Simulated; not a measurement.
# Se4CrNb2, PBE: a self-consistent calculation at fixed positions

Program: an electronic-structure code (development build), plane waves with its own PAW datasets. The cell is strained, with displaced atoms. It was generated, and needn't be a real material.

## Input

Lengths are in Å, energies in eV and positions fractional. Keys for the starting density, mixing and convergence are left out.

```yaml
crystal:
  lattice:
    - [0.005498, 3.529528, -0.009195]
    - [4.004332, -1.773001, 5.550297]
    - [3.079069, 0.019317, -5.55522]
  atoms:
    - { symbol: Se, position: [0.628131, 0.270082, 0.986642] }
    - { symbol: Se, position: [0.336486, 0.711973, 0.009575] }
    - { symbol: Cr, position: [0.994573, 0.016994, 0.994716], spin: 3, spin_axis: [0.79866, -0.12025, 0.58964] }
    - { symbol: Se, position: [0.930166, 0.809458, 0.566768] }
    - { symbol: Se, position: [0.110271, 0.194655, 0.440643] }
    - { symbol: Nb, position: [0.337605, 0.511515, 0.33153], spin: 1, spin_axis: [0.71589, -0.0279, 0.69766] }
    - { symbol: Nb, position: [0.759212, 0.491824, 0.681932], spin: 1, spin_axis: [-0.27828, -0.35492, -0.89252] }
kpoints:
  mp_grid: { grid: [5, 3, 3], shift: [0.0, 0.0, 0.5] }
magnetization:
  noncollinear: true
  spin_orbit: false
scf:
  occupations: { method: fermi_dirac, width: 0.1229 }
hamiltonian:
  pseudopotentials: { kind: paw }
  xc: pbe
basis:
  ecutwfc: 420
```

## Result

- Free energy: -34363.4213 eV per cell, -4909.0602 eV per atom (its zero depends on the PAW datasets)
- Energy extrapolated to zero smearing: -34363.3374 eV per cell
- Valence electrons: 104
- k-points at the start of the run: 45
- Spin: spinor wavefunctions
- Total spin moment of the cell: about (2.6, -0.4, 1.9) μB

Electrons near each atom are the smooth valence density's integral over a sphere (radii in Å: Se 1.40, Cr 1.40, Nb 1.40). The spheres may overlap, only waves up to 11 Å⁻¹ are summed, and the values aren't ionic charges. The spin moments are the program's own, under a smooth weight round each atom that overlaps its neighbours', so an atom can show some of a neighbour's spin and they needn't add up to the total.

| Atom | Electrons | Spin moment (x, y, z), μB |
|---|---|---|
| Se 1 | 15.21 | 0.00, 0.00, 0.00 |
| Se 2 | 15.12 | -0.02, 0.00, -0.01 |
| Cr 3 | 13.27 | 2.23, -0.34, 1.64 |
| Se 4 | 15.26 | 0.01, 0.00, 0.00 |
| Se 5 | 15.23 | 0.00, 0.00, 0.00 |
| Nb 6 | 11.46 | 0.02, 0.00, 0.02 |
| Nb 7 | 11.44 | 0.01, 0.00, 0.01 |

Long-wave Fourier components of the smooth valence density, as its integral over the cell times exp(-iG·r), in electrons:

| h k l | d, Å | Re | Im |
|---|---|---|---|
| 0 1 0 | 6.193 | -4.41 | -1.52 |
| 0 0 1 | 5.749 | 4.70 | 1.76 |
| 0 1 -1 | 5.551 | 14.4 | -1.72 |
| 0 1 1 | 3.531 | -0.69 | -0.77 |
| 1 0 0 | 3.394 | 11.9 | -2.62 |
| 0 2 -1 | 3.394 | 5.49 | -4.82 |
| 1 -1 0 | 3.394 | 15.6 | -2.40 |
| 0 1 -2 | 3.173 | 1.87 | -1.57 |
| 0 2 0 | 3.097 | -14.1 | -4.26 |
| 1 -1 1 | 3.092 | -4.91 | -1.38 |
| 1 0 -1 | 3.076 | -2.03 | -3.46 |
| 0 0 2 | 2.875 | 37.4 | 1.07 |
| 1 0 1 | 2.791 | -33.7 | 5.17 |
| 1 -1 -1 | 2.778 | -37.5 | 5.12 |

This state isn't known to be the ground state.
